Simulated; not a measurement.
# Sn2As2Na2, PBE: a self-consistent calculation at fixed positions

Program: an electronic-structure code (development build), plane waves with its own PAW datasets. The cell is strained, with displaced atoms. It was generated, and needn't be a real material.

## Input

Lengths are in Å, energies in eV and positions fractional. Keys for the starting density, mixing and convergence are left out.

```yaml
crystal:
  lattice:
    - [2.133239, 3.523124, 0.014633]
    - [-1.96596, 3.426546, -0.042006]
    - [0.165981, -0.046312, 11.905586]
  atoms:
    - { symbol: Sn, position: [0.993149, 0.007584, 0.364097] }
    - { symbol: Sn, position: [0.002014, 0.973613, 0.859854] }
    - { symbol: As, position: [0.363149, 0.310484, 0.471027] }
    - { symbol: As, position: [0.663076, 0.674123, 0.971585] }
    - { symbol: Na, position: [0.687358, 0.673028, 0.641139] }
    - { symbol: Na, position: [0.347701, 0.316739, 0.137532] }
kpoints:
  mp_grid: { grid: [5, 5, 2], shift: [0.0, 0.5, 0.0] }
magnetization:
  spin_polarized: false
scf:
  occupations: { method: gaussian, width: 0.0446 }
  lower_state_search: "off"
hamiltonian:
  pseudopotentials: { kind: paw }
  xc: pbe
basis:
  ecutwfc: 420
```

## Result

- Free energy: -24735.3272 eV per cell, -4122.5545 eV per atom (its zero depends on the PAW datasets)
- Energy extrapolated to zero smearing: -24735.3272 eV per cell
- Valence electrons: 76
- k-points at the start of the run: 26
- Spin: not polarised

Electrons near each atom are the smooth valence density's integral over a sphere (radii in Å: Sn 1.40, As 1.40, Na 1.40). The spheres may overlap, only waves up to 11 Å⁻¹ are summed, and the values aren't ionic charges.

| Atom | Electrons |
|---|---|
| Sn 1 | 12.26 |
| Sn 2 | 12.25 |
| As 3 | 14.11 |
| As 4 | 14.09 |
| Na 5 | 8.20 |
| Na 6 | 8.20 |

Long-wave Fourier components of the smooth valence density, as the integral over the cell of the density times exp(-iG·r), in electrons:

| h k l | d, Å | Re | Im |
|---|---|---|---|
| 0 0 1 | 11.902 | -0.11 | 0.31 |
| 0 0 2 | 5.951 | 18.3 | 17.0 |
| 0 0 3 | 3.967 | -0.09 | -1.20 |
| 1 0 0 | 3.603 | -1.19 | 2.08 |
| 1 1 0 | 3.472 | -0.65 | 2.35 |
| 1 0 1 | 3.468 | -11.8 | 10.9 |
| 0 1 0 | 3.455 | 2.95 | 0.46 |
| 1 0 -1 | 3.429 | 12.4 | 7.94 |
| 0 1 -1 | 3.344 | 13.5 | 13.0 |
| 1 1 -1 | 3.341 | -11.3 | -9.68 |
| 1 1 1 | 3.325 | 10.5 | -11.2 |
| 0 1 1 | 3.294 | -15.4 | 12.0 |
| 1 0 2 | 3.110 | -13.0 | 19.2 |
| 1 0 -2 | 3.055 | -13.0 | -17.8 |

This state isn't known to be the ground state.
